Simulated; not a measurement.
# Ca2Pd4, PBE0: a self-consistent calculation at fixed positions

Program: an electronic-structure code (development build), plane waves with its own PAW datasets. The cell is a known structure type with other elements put in, then strained and with its atoms displaced. It was generated, and needn't be a real material.

## Input

Lengths are in Å, energies in eV and positions fractional. Keys for the starting density, mixing and convergence are left out.

```yaml
crystal:
  lattice:
    - [-2.243182, 3.456482, 3.928237]
    - [4.489398, 0.000817, 0.001014]
    - [2.244441, 3.456752, -3.927756]
  atoms:
    - { symbol: Ca, position: [0.798278, 0.544004, 0.713872] }
    - { symbol: Ca, position: [0.198593, 0.436224, 0.3073] }
    - { symbol: Pd, position: [0.225648, 0.184112, 0.869091] }
    - { symbol: Pd, position: [0.616363, 0.19034, 0.264734] }
    - { symbol: Pd, position: [0.780935, 0.842367, 0.116817] }
    - { symbol: Pd, position: [0.371366, 0.836393, 0.718093] }
kpoints:
  mp_grid: { grid: [2, 3, 2], shift: [0, 0, 0] }
magnetization:
  spin_polarized: false
scf:
  occupations: { method: fermi_dirac, width: 0.0428 }
hamiltonian:
  pseudopotentials: { kind: paw }
  xc: pbe0
basis:
  ecutwfc: 420
```

## Result

The hybrid ran on the mesh above. Its free energy and density were then corrected to a 4×5×4 mesh, by adding the change that a PBE run showed between the two meshes.

- Free energy: -31537.7358 eV per cell, -5256.2893 eV per atom (its zero depends on the PAW datasets)
- Valence electrons: 92
- k-points at the start of the run: 8
- Spin: not polarised

Electrons near each atom are the smooth valence density's integral over a sphere (radii in Å: Ca 1.40, Pd 1.40). The spheres may overlap, only waves up to 11 Å⁻¹ are summed, and the values aren't ionic charges.

| Atom | Electrons |
|---|---|
| Ca 1 | 8.41 |
| Ca 2 | 8.41 |
| Pd 3 | 17.41 |
| Pd 4 | 17.37 |
| Pd 5 | 17.37 |
| Pd 6 | 17.39 |

Long-wave Fourier components of the smooth valence density, as its integral over the cell times exp(-iG·r), in electrons:

| h k l | d, Å | Re | Im |
|---|---|---|---|
| 1 0 0 | 5.191 | -12.0 | -0.92 |
| 0 0 1 | 5.190 | 13.0 | 1.03 |
| 1 0 -1 | 3.929 | -20.9 | 2.14 |
| 0 1 0 | 3.899 | 12.7 | -2.93 |
| 1 -1 -1 | 3.897 | 12.5 | 0.94 |
| 0 1 1 | 3.766 | -0.47 | -0.23 |
| 1 -1 0 | 3.764 | 0.63 | -1.54 |
| 1 0 1 | 3.457 | 29.1 | 3.13 |
| 1 1 0 | 2.719 | -16.3 | 1.02 |
| 0 1 -1 | 2.719 | 17.5 | -0.89 |
| 1 -1 -2 | 2.718 | 16.1 | 0.87 |
| 2 -1 -1 | 2.718 | -16.8 | 0.55 |
| 2 0 0 | 2.595 | -26.7 | 0.69 |
| 0 0 2 | 2.595 | -27.4 | -1.02 |

This state isn't known to be the ground state.
